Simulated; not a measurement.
# CCl4, PBE: a self-consistent calculation at fixed positions

Program: an electronic-structure code (development build), plane waves with its own PAW datasets. The system is an isolated atom, molecule or cluster in a periodic box.

## Input

Lengths are in Å, energies in eV and positions fractional. Keys for the starting density, mixing and convergence are left out.

```yaml
crystal:
  lattice:
    - [11.549672, 0.0, 0.0]
    - [0.0, 11.578817, 0.0]
    - [0.0, 0.0, 11.1937]
  atoms:
    - { symbol: C, position: [0.495498216, 0.504488537, 0.503636649] }
    - { symbol: Cl, position: [0.55157222, 0.389643678, 0.594091802] }
    - { symbol: Cl, position: [0.390626915, 0.447822374, 0.403049292] }
    - { symbol: Cl, position: [0.429605045, 0.610356322, 0.596950708] }
    - { symbol: Cl, position: [0.609373085, 0.572842528, 0.421504191] }
kpoints:
  mp_grid: { grid: [1, 1, 1], shift: [0.0, 0.0, 0.0] }
magnetization:
  spin_polarized: false
scf:
  occupations: { method: fermi_dirac }
  lower_state_search: "off"
hamiltonian:
  pseudopotentials: { kind: paw }
  xc: pbe
basis:
  ecutwfc: 420
```

## Result

- Free energy: -4569.5970 eV per cell, -913.9194 eV per atom (its zero depends on the PAW datasets)
- Energy extrapolated to zero smearing: -4569.5970 eV per cell
- Valence electrons: 32
- k-points at the start of the run: 1
- Spin: not polarised

Electrons near each atom are the smooth valence density's integral over a sphere (radii in Å: C 1.06, Cl 1.28). The spheres may overlap, only waves up to 11 Å⁻¹ are summed, and the values aren't ionic charges.

| Atom | Electrons |
|---|---|
| C 1 | 4.11 |
| Cl 2 | 6.30 |
| Cl 3 | 6.32 |
| Cl 4 | 6.32 |
| Cl 5 | 6.31 |

Long-wave Fourier components of the smooth valence density, as its integral over the cell times exp(-iG·r), in electrons:

| h k l | d, Å | Re | Im |
|---|---|---|---|
| 0 1 0 | 11.579 | -26.3 | 0.91 |
| 1 0 0 | 11.550 | -26.4 | -0.83 |
| 0 0 1 | 11.194 | -26.1 | 0.65 |
| 1 1 0 | 8.177 | 21.7 | 0.31 |
| 1 -1 0 | 8.177 | 21.7 | 1.35 |
| 0 1 1 | 8.048 | 21.6 | -0.35 |
| 0 1 -1 | 8.048 | 21.4 | -1.35 |
| 1 0 1 | 8.038 | 21.6 | -1.14 |
| 1 0 -1 | 8.038 | 21.5 | 1.96 |
| 1 1 1 | 6.603 | -17.7 | 3.52 |
| 1 1 -1 | 6.603 | -17.6 | -3.40 |
| 1 -1 1 | 6.603 | -17.6 | -3.57 |
| 1 -1 -1 | 6.603 | -18.2 | 1.66 |
| 0 2 0 | 5.789 | 13.5 | -1.24 |

This state isn't known to be the ground state.
